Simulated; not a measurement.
# Se5Be2Rb, r2SCAN: a self-consistent calculation at fixed positions

Program: an electronic-structure code (development build), plane waves with its own PAW datasets. The cell is a known structure type with other elements put in, at an estimated volume, with no exact symmetry. It was generated, and needn't be a real material.

## Input

Lengths are in Å, energies in eV and positions fractional. Keys for the starting density, mixing and convergence are left out.

```yaml
crystal:
  lattice:
    - [4.720845, 2.787317, 0.0]
    - [4.764635, -2.787317, 0.0]
    - [0.12696, -0.040902, -7.273354]
  atoms:
    - { symbol: Se, position: [0.323, 0.315, 0.2] }
    - { symbol: Se, position: [0.584, 0.916, 0.475] }
    - { symbol: Be, position: [0.695, 0.605, 0.587] }
    - { symbol: Se, position: [0.661, 0.673, 0.825] }
    - { symbol: Se, position: [0.034, 0.366, 0.533] }
    - { symbol: Be, position: [0.36, 0.26, 0.437] }
    - { symbol: Se, position: [0.47, 0.48, 0.53] }
    - { symbol: Rb, position: [0.0, 0.0, 0.0] }
kpoints:
  mp_grid: { grid: [4, 4, 3], shift: [0.5, 0.0, 0.5] }
magnetization:
  spin_polarized: false
scf:
  occupations: { method: fermi_dirac }
  lower_state_search: "off"
hamiltonian:
  pseudopotentials: { kind: paw }
  xc: r2scan
basis:
  ecutwfc: 500
```

## Result

- Free energy: -30844.3472 eV per cell, -3855.5434 eV per atom (its zero depends on the PAW datasets)
- Energy extrapolated to zero smearing: -30844.2258 eV per cell
- Valence electrons: 93
- k-points at the start of the run: 24
- Spin: not polarised

Electrons near each atom are the smooth valence density's integral over a sphere (radii in Å: Se 1.40, Be 1.31, Rb 1.40). The spheres may overlap, only waves up to 11 Å⁻¹ are summed, and the values aren't ionic charges.

| Atom | Electrons |
|---|---|
| Se 1 | 15.21 |
| Se 2 | 15.60 |
| Be 3 | 6.31 |
| Se 4 | 15.19 |
| Se 5 | 15.59 |
| Be 6 | 6.37 |
| Se 7 | 15.54 |
| Rb 8 | 7.45 |

Long-wave Fourier components of the smooth valence density, as its integral over the cell times exp(-iG·r), in electrons:

| h k l | d, Å | Re | Im |
|---|---|---|---|
| 0 0 1 | 7.273 | -27.7 | 2.85 |
| 0 1 0 | 4.822 | -17.3 | -5.92 |
| 1 0 0 | 4.790 | -19.9 | 0.95 |
| 1 1 0 | 4.742 | -22.3 | -5.47 |
| 0 1 1 | 4.045 | -6.80 | -0.23 |
| 1 0 1 | 4.008 | -6.72 | 1.29 |
| 1 1 1 | 4.004 | 32.6 | 6.04 |
| 0 1 -1 | 3.994 | 30.6 | 13.1 |
| 1 0 -1 | 3.993 | 31.9 | -1.44 |
| 1 1 -1 | 3.941 | -8.85 | -2.73 |
| 0 0 2 | 3.637 | 23.4 | -3.10 |
| 0 1 2 | 2.923 | -15.4 | 7.22 |
| 1 1 2 | 2.910 | 13.5 | -7.83 |
| 1 0 2 | 2.902 | -13.5 | -1.59 |

This state isn't known to be the ground state.
